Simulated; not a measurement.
# Te6As4, a composed functional: a self-consistent calculation at fixed positions

Program: an electronic-structure code (development build), plane waves with its own PAW datasets. The cell is strained, with displaced atoms. It was generated, and needn't be a real material.

## Input

Lengths are in Å, energies in eV and positions fractional. Keys for the starting density, mixing and convergence are left out.

```yaml
crystal:
  lattice:
    - [0.102279, 4.040535, 0.017766]
    - [6.821316, -1.83722, -0.113803]
    - [0.968772, -0.021649, -9.741279]
  atoms:
    - { symbol: Te, position: [0.374114, 0.738441, 0.966413] }
    - { symbol: Te, position: [0.626708, 0.251542, 0.036762] }
    - { symbol: Te, position: [0.782095, 0.56339, 0.660323] }
    - { symbol: Te, position: [0.221218, 0.441932, 0.341903] }
    - { symbol: As, position: [0.610745, 0.226117, 0.549501] }
    - { symbol: As, position: [0.380895, 0.771701, 0.443611] }
    - { symbol: Te, position: [0.036006, 0.052914, 0.719557] }
    - { symbol: Te, position: [0.954823, 0.933903, 0.279493] }
    - { symbol: As, position: [0.206091, 0.415084, 0.860169] }
    - { symbol: As, position: [0.794261, 0.591345, 0.144696] }
kpoints:
  mp_grid: { grid: [4, 2, 1], shift: [0, 0, 0] }
magnetization:
  spin_polarized: false
scf:
  occupations: { method: fermi_dirac }
hamiltonian:
  pseudopotentials: { kind: paw }
  xc: { exchange: pbesol, correlation: pbesol, exx: { coeff: 0.308 } }
basis:
  ecutwfc: 420
```

## Result

The hybrid ran on the mesh above. Its free energy and density were then corrected to a 5×3×2 mesh, by adding the change that a PBEsol run showed between the two meshes.

- Free energy: -60915.9467 eV per cell, -6091.5947 eV per atom (its zero depends on the PAW datasets)
- Valence electrons: 156
- k-points at the start of the run: 6
- Spin: not polarised

Electrons near each atom are the smooth valence density's integral over a sphere (radii in Å: Te 1.40, As 1.40). The spheres may overlap, only waves up to 11 Å⁻¹ are summed, and the values aren't ionic charges.

| Atom | Electrons |
|---|---|
| Te 1 | 14.13 |
| Te 2 | 14.10 |
| Te 3 | 14.07 |
| Te 4 | 14.11 |
| As 5 | 13.78 |
| As 6 | 13.86 |
| Te 7 | 14.03 |
| Te 8 | 14.07 |
| As 9 | 13.91 |
| As 10 | 13.91 |

Long-wave Fourier components of the smooth valence density, as its integral over the cell times exp(-iG·r), in electrons:

| h k l | d, Å | Re | Im |
|---|---|---|---|
| 0 0 1 | 9.725 | -1.64 | -1.04 |
| 0 1 0 | 6.821 | -20.3 | 1.95 |
| 0 1 1 | 5.912 | 4.80 | 0.20 |
| 0 1 -1 | 5.306 | -23.9 | -0.31 |
| 0 0 2 | 4.862 | 3.05 | 0.54 |
| 0 1 2 | 4.193 | -12.6 | -3.19 |
| 1 0 0 | 3.927 | -0.56 | 0.17 |
| 1 -1 0 | 3.816 | 0.11 | 0.05 |
| 0 1 -2 | 3.761 | 2.34 | -0.80 |
| 1 0 1 | 3.671 | 1.31 | 0.74 |
| 1 0 -1 | 3.612 | -4.19 | -0.51 |
| 1 -1 -1 | 3.604 | -0.79 | 0.67 |
| 1 -1 1 | 3.503 | -0.94 | 1.60 |
| 0 2 0 | 3.411 | -1.54 | -1.21 |

This state isn't known to be the ground state.
